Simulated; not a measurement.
# RbSbF6, r2SCAN: a self-consistent calculation at fixed positions

Program: an electronic-structure code (development build), plane waves with its own PAW datasets. The cell is a known structure type with other elements put in, at an estimated volume, with no exact symmetry. It was generated, and needn't be a real material.

## Input

Lengths are in Å, energies in eV and positions fractional. Keys for the starting density, mixing and convergence are left out.

```yaml
crystal:
  lattice:
    - [3.77569469, 2.02984024, 2.68001888]
    - [-3.99242621, 2.30722513, 2.76122551]
    - [0.13185662, -4.32281934, 2.70881754]
  atoms:
    - { symbol: Rb, position: [0.487177, 0.520633, 0.508444] }
    - { symbol: Sb, position: [0.01776, 0.005268, 0.006366] }
    - { symbol: F, position: [0.202916, 0.283024, 0.925407] }
    - { symbol: F, position: [0.924523, 0.18511, 0.285012] }
    - { symbol: F, position: [0.288091, 0.915058, 0.206597] }
    - { symbol: F, position: [0.816785, 0.722079, 0.083164] }
    - { symbol: F, position: [0.093749, 0.792521, 0.717293] }
    - { symbol: F, position: [0.720905, 0.092614, 0.788593] }
kpoints:
  mp_grid: { grid: [4, 4, 4], shift: [0.0, 0.0, 0.0] }
magnetization:
  spin_polarized: false
scf:
  occupations: { method: fermi_dirac }
  lower_state_search: "off"
hamiltonian:
  pseudopotentials: { kind: paw }
  xc: r2scan
basis:
  ecutwfc: 500
```

## Result

- Free energy: -14639.4592 eV per cell, -1829.9324 eV per atom (its zero depends on the PAW datasets)
- Energy extrapolated to zero smearing: -14639.4592 eV per cell
- Valence electrons: 66
- k-points at the start of the run: 36
- Spin: not polarised

Electrons near each atom are the smooth valence density's integral over a sphere (radii in Å: Rb 1.40, Sb 1.40, F 0.96). The spheres may overlap, only waves up to 11 Å⁻¹ are summed, and the values aren't ionic charges.

| Atom | Electrons |
|---|---|
| Rb 1 | 7.44 |
| Sb 2 | 15.36 |
| F 3 | 6.86 |
| F 4 | 6.88 |
| F 5 | 6.83 |
| F 6 | 6.83 |
| F 7 | 6.81 |
| F 8 | 6.75 |

Long-wave Fourier components of the smooth valence density, as the integral over the cell of the density times exp(-iG·r), in electrons:

| h k l | d, Å | Re | Im |
|---|---|---|---|
| 0 1 0 | 5.306 | 18.2 | 0.57 |
| 0 0 1 | 5.065 | 17.1 | -0.32 |
| 1 0 0 | 5.018 | 18.0 | -2.59 |
| 0 1 -1 | 3.895 | 14.6 | 0.51 |
| 1 -1 0 | 3.876 | 15.0 | 0.19 |
| 1 0 -1 | 3.662 | 15.9 | 0.01 |
| 1 0 1 | 3.475 | 15.1 | -2.16 |
| 0 1 1 | 3.470 | 14.8 | -2.54 |
| 1 1 0 | 3.453 | 15.7 | -0.78 |
| 1 -1 1 | 3.145 | 11.4 | -3.82 |
| 1 -1 -1 | 3.015 | 11.3 | -0.51 |
| 1 1 -1 | 3.013 | 10.1 | -1.04 |
| 1 1 1 | 2.716 | -20.7 | 0.02 |
| 0 2 0 | 2.653 | -1.70 | -2.44 |

This state isn't known to be the ground state.
